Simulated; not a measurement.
# Pd10In6, LDA: a self-consistent calculation at fixed positions

Program: an electronic-structure code (development build), plane waves with its own PAW datasets. The cell is strained, with displaced atoms. It was generated, and needn't be a real material.

## Input

Lengths are in Å, energies in eV and positions fractional. Keys for the starting density, mixing and convergence are left out.

```yaml
crystal:
  lattice:
    - [11.062883, 0.067567, -0.005664]
    - [0.034335, 5.57179, -0.038396]
    - [-0.002179, -0.029065, 4.269633]
  atoms:
    - { symbol: Pd, position: [0.23136, 0.093986, 0.004066] }
    - { symbol: Pd, position: [0.755368, 0.909558, 0.00952] }
    - { symbol: Pd, position: [0.728351, 0.375957, 0.016103] }
    - { symbol: Pd, position: [0.28667, 0.613984, 0.021765] }
    - { symbol: In, position: [0.151255, 0.350099, 0.491205] }
    - { symbol: In, position: [0.85301, 0.638667, 0.508613] }
    - { symbol: In, position: [0.647204, 0.17477, 0.474382] }
    - { symbol: In, position: [0.346333, 0.836225, 0.497232] }
    - { symbol: Pd, position: [0.013022, 0.487341, 0.018101] }
    - { symbol: Pd, position: [0.500045, 0.97423, 0.015375] }
    - { symbol: Pd, position: [0.383498, 0.309038, 0.49027] }
    - { symbol: Pd, position: [0.612595, 0.647615, 0.47357] }
    - { symbol: Pd, position: [0.870351, 0.178451, 0.486331] }
    - { symbol: Pd, position: [0.098774, 0.81544, 0.453939] }
    - { symbol: In, position: [0.993114, 0.981007, 0.028527] }
    - { symbol: In, position: [0.48799, 0.503138, 0.95784] }
kpoints:
  mp_grid: { grid: [2, 3, 4], shift: [0.0, 0.5, 0.5] }
magnetization:
  spin_polarized: false
scf:
  occupations: { method: fermi_dirac }
  lower_state_search: "off"
hamiltonian:
  pseudopotentials: { kind: paw }
  xc: lda
basis:
  ecutwfc: 420
```

## Result

- Free energy: -101195.1417 eV per cell, -6324.6964 eV per atom (its zero depends on the PAW datasets)
- Energy extrapolated to zero smearing: -101195.0308 eV per cell
- Valence electrons: 258
- k-points at the start of the run: 12
- Spin: not polarised

Electrons near each atom are the smooth valence density's integral over a sphere (radii in Å: Pd 1.40, In 1.40). The spheres may overlap, only waves up to 11 Å⁻¹ are summed, and the values aren't ionic charges.

| Atom | Electrons |
|---|---|
| Pd 1 | 17.36 |
| Pd 2 | 17.39 |
| Pd 3 | 17.49 |
| Pd 4 | 17.61 |
| In 5 | 11.69 |
| In 6 | 11.64 |
| In 7 | 11.84 |
| In 8 | 11.76 |
| Pd 9 | 17.30 |
| Pd 10 | 17.29 |
| Pd 11 | 17.45 |
| Pd 12 | 17.40 |
| Pd 13 | 17.48 |
| Pd 14 | 17.49 |
| In 15 | 11.84 |
| In 16 | 11.96 |

Long-wave Fourier components of the smooth valence density, as its integral over the cell times exp(-iG·r), in electrons:

| h k l | d, Å | Re | Im |
|---|---|---|---|
| 1 0 0 | 11.062 | -3.65 | 0.32 |
| 0 1 0 | 5.571 | -1.80 | -0.90 |
| 2 0 0 | 5.531 | -12.5 | 0.98 |
| 1 1 0 | 5.000 | 9.39 | 0.69 |
| 1 -1 0 | 4.951 | -2.24 | 1.76 |
| 0 0 1 | 4.269 | 9.75 | -17.2 |
| 1 0 -1 | 3.984 | -2.48 | 1.89 |
| 1 0 1 | 3.982 | -2.73 | -7.03 |
| 2 1 0 | 3.949 | 6.12 | 10.5 |
| 2 -1 0 | 3.901 | -13.7 | -7.28 |
| 3 0 0 | 3.687 | 8.55 | -8.85 |
| 0 1 -1 | 3.411 | 4.54 | 7.16 |
| 2 0 -1 | 3.381 | 2.11 | -2.22 |
| 2 0 1 | 3.378 | -9.30 | -0.59 |

This state isn't known to be the ground state.
